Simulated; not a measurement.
# TiCa7O8, PBEsol +U: a self-consistent calculation at fixed positions

Program: an electronic-structure code (development build), plane waves with its own PAW datasets. The cell is a crystal's, with a point defect. It was generated, and needn't be a real material.

## Input

Lengths are in Å, energies in eV and positions fractional. Keys for the starting density, mixing and convergence are left out.

```yaml
crystal:
  lattice:
    - [0.0, 4.85751272, 4.85751272]
    - [4.85751272, 0.0, 4.85751272]
    - [4.85751272, 4.85751272, 0.0]
  atoms:
    - { symbol: Ti, position: [0.0, 0.0, 0.0] }
    - { symbol: Ca, position: [0.0, 0.0, 0.5] }
    - { symbol: Ca, position: [0.0, 0.5, 0.0] }
    - { symbol: Ca, position: [0.0, 0.5, 0.5] }
    - { symbol: Ca, position: [0.5, 0.0, 0.0] }
    - { symbol: Ca, position: [0.5, 0.0, 0.5] }
    - { symbol: Ca, position: [0.5, 0.5, 0.0] }
    - { symbol: Ca, position: [0.5, 0.5, 0.5] }
    - { symbol: O, position: [0.25, 0.25, 0.25] }
    - { symbol: O, position: [0.246267136, 0.246267136, 0.753732864] }
    - { symbol: O, position: [0.246267136, 0.753732864, 0.246267136] }
    - { symbol: O, position: [0.246267136, 0.753732864, 0.753732864] }
    - { symbol: O, position: [0.753732864, 0.246267136, 0.246267136] }
    - { symbol: O, position: [0.753732864, 0.246267136, 0.753732864] }
    - { symbol: O, position: [0.753732864, 0.753732864, 0.246267136] }
    - { symbol: O, position: [0.75, 0.75, 0.75] }
kpoints:
  mp_grid: { grid: [3, 3, 3], shift: [0.0, 0.0, 0.0] }
magnetization:
  spin_polarized: true
  initial_magnetization: 1.0
scf:
  occupations: { method: fermi_dirac }
hamiltonian:
  pseudopotentials: { kind: paw }
  xc: pbesol
  hubbard:
    projectors: all-electron-ortho-atomic
    sites: [{ species: Ti, l: d, u_eff: 3.01 }]
basis:
  ecutwfc: 420
total_charge: 1
```

## Result

- Free energy: -19549.9871 eV per cell, -1221.8742 eV per atom (its zero depends on the PAW datasets)
- Energy extrapolated to zero smearing: -19549.9870 eV per cell
- Valence electrons: 129
- k-points at the start of the run: 14 (the crystal's symmetry wasn't imposed)
- Spin: collinear
- Total spin moment of the cell: about 1.0 μB

Electrons near each atom are the smooth valence density's integral over a sphere (radii in Å: Ti 1.40, Ca 1.40, O 0.95). The spheres may overlap, only waves up to 11 Å⁻¹ are summed, and the values aren't ionic charges. The spin moments are the program's own, from other spheres that don't overlap.

| Atom | Electrons | Spin moment, μB |
|---|---|---|
| Ti 1 | 10.32 | 0.84 |
| Ca 2 | 8.59 | 0.00 |
| Ca 3 | 8.59 | 0.00 |
| Ca 4 | 8.59 | 0.00 |
| Ca 5 | 8.59 | 0.00 |
| Ca 6 | 8.59 | 0.00 |
| Ca 7 | 8.59 | 0.00 |
| Ca 8 | 8.51 | 0.00 |
| O 9 | 5.61 | 0.00 |
| O 10 | 5.59 | -0.01 |
| O 11 | 5.59 | -0.01 |
| O 12 | 5.59 | -0.01 |
| O 13 | 5.59 | -0.01 |
| O 14 | 5.59 | -0.01 |
| O 15 | 5.59 | -0.01 |
| O 16 | 5.61 | 0.00 |

Eigenvalues of the Hubbard occupation matrices (spin up; spin down):

- Ti 1 3d: 0.09 0.10 0.21 0.22 0.99; 0.06 0.08 0.08 0.17 0.18

Long-wave Fourier components of the smooth valence density, as its integral over the cell times exp(-iG·r), in electrons:

| h k l | d, Å | Re | Im |
|---|---|---|---|
| 0 0 1 | 5.609 | 2.62 | 0.00 |
| 0 1 0 | 5.609 | 2.62 | 0.00 |
| 1 0 0 | 5.609 | 2.64 | 0.00 |
| 1 1 1 | 5.609 | 2.64 | 0.00 |
| 0 1 1 | 4.857 | 1.50 | 0.00 |
| 1 0 1 | 4.857 | 1.58 | 0.00 |
| 1 1 0 | 4.857 | 1.58 | 0.00 |
| 0 1 -1 | 3.435 | 1.52 | 0.00 |
| 1 0 -1 | 3.435 | 1.57 | 0.00 |
| 1 1 2 | 3.435 | 1.57 | 0.00 |
| 1 2 1 | 3.435 | 1.57 | 0.00 |
| 1 -1 0 | 3.435 | 1.57 | 0.00 |
| 2 1 1 | 3.435 | 1.70 | 0.00 |
| 0 1 2 | 2.929 | 1.20 | 0.00 |

This state isn't known to be the ground state.
